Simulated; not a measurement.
# Fe2B2Br6, r2SCAN +U: a self-consistent calculation at fixed positions

Program: an electronic-structure code (development build), plane waves with its own PAW datasets. The cell is a known structure type with other elements put in, at an estimated volume. It was generated, and needn't be a real material.

## Input

Lengths are in Å, energies in eV and positions fractional. Keys for the starting density, mixing and convergence are left out.

```yaml
crystal:
  lattice:
    - [0.0, 7.101762, 0.0]
    - [6.535229, -3.550881, 0.0]
    - [0.0, 0.0, -3.234556]
  atoms:
    - { symbol: Fe, position: [0.5, 0.5, 0.0] }
    - { symbol: Fe, position: [0.0, 0.5, 0.0] }
    - { symbol: B, position: [0.0, 0.0, 0.0] }
    - { symbol: B, position: [0.5, 0.0, 0.5] }
    - { symbol: Br, position: [0.702, 0.0, 0.0] }
    - { symbol: Br, position: [0.298, 0.0, 0.0] }
    - { symbol: Br, position: [0.336, 0.672, 0.5] }
    - { symbol: Br, position: [0.664, 0.328, 0.5] }
    - { symbol: Br, position: [0.115, 0.23, 0.5] }
    - { symbol: Br, position: [0.885, 0.77, 0.5] }
kpoints:
  mp_grid: { grid: [3, 3, 6], shift: [0.0, 0.0, 0.0] }
magnetization:
  spin_polarized: false
scf:
  occupations: { method: fermi_dirac, width: 0.0122 }
  lower_state_search: "off"
hamiltonian:
  pseudopotentials: { kind: paw }
  xc: r2scan
  hubbard:
    projectors: all-electron-ortho-atomic
    sites: [{ species: Fe, l: d, u_eff: 4.33 }]
basis:
  ecutwfc: 500
```

## Result

- Free energy: -26023.1678 eV per cell, -2602.3168 eV per atom (its zero depends on the PAW datasets)
- Energy extrapolated to zero smearing: -26023.1654 eV per cell
- Valence electrons: 80
- k-points at the start of the run: 16
- Spin: not polarised

Electrons near each atom are the smooth valence density's integral over a sphere (radii in Å: Fe 1.40, B 1.15, Br 1.40). The spheres may overlap, only waves up to 11 Å⁻¹ are summed, and the values aren't ionic charges.

| Atom | Electrons |
|---|---|
| Fe 1 | 15.23 |
| Fe 2 | 15.23 |
| B 3 | 2.93 |
| B 4 | 2.99 |
| Br 5 | 6.55 |
| Br 6 | 6.55 |
| Br 7 | 6.40 |
| Br 8 | 6.40 |
| Br 9 | 6.38 |
| Br 10 | 6.38 |

Eigenvalues of the Hubbard occupation matrices (for one spin):

- Fe 1 3d: 0.07 0.49 0.98 0.98 0.98
- Fe 2 3d: 0.07 0.49 0.98 0.98 0.98

Long-wave Fourier components of the smooth valence density, as its integral over the cell times exp(-iG·r), in electrons:

| h k l | d, Å | Re | Im |
|---|---|---|---|
| 0 1 0 | 6.535 | -17.0 | 0.00 |
| 1 0 0 | 6.240 | -0.61 | 0.00 |
| 1 -1 0 | 6.240 | -0.61 | 0.00 |
| 1 1 0 | 3.714 | 0.98 | 0.00 |
| 1 -2 0 | 3.714 | 0.98 | 0.00 |
| 2 -1 0 | 3.551 | -13.1 | 0.00 |
| 0 2 0 | 3.268 | 23.2 | 0.00 |
| 0 0 1 | 3.235 | 17.6 | 0.00 |
| 2 0 0 | 3.120 | 19.1 | 0.00 |
| 2 -2 0 | 3.120 | 19.1 | 0.00 |
| 0 1 1 | 2.899 | -15.4 | 0.00 |
| 0 1 -1 | 2.899 | -15.4 | 0.00 |
| 1 0 1 | 2.872 | -0.40 | 0.00 |
| 1 0 -1 | 2.872 | -0.40 | 0.00 |

This state isn't known to be the ground state.
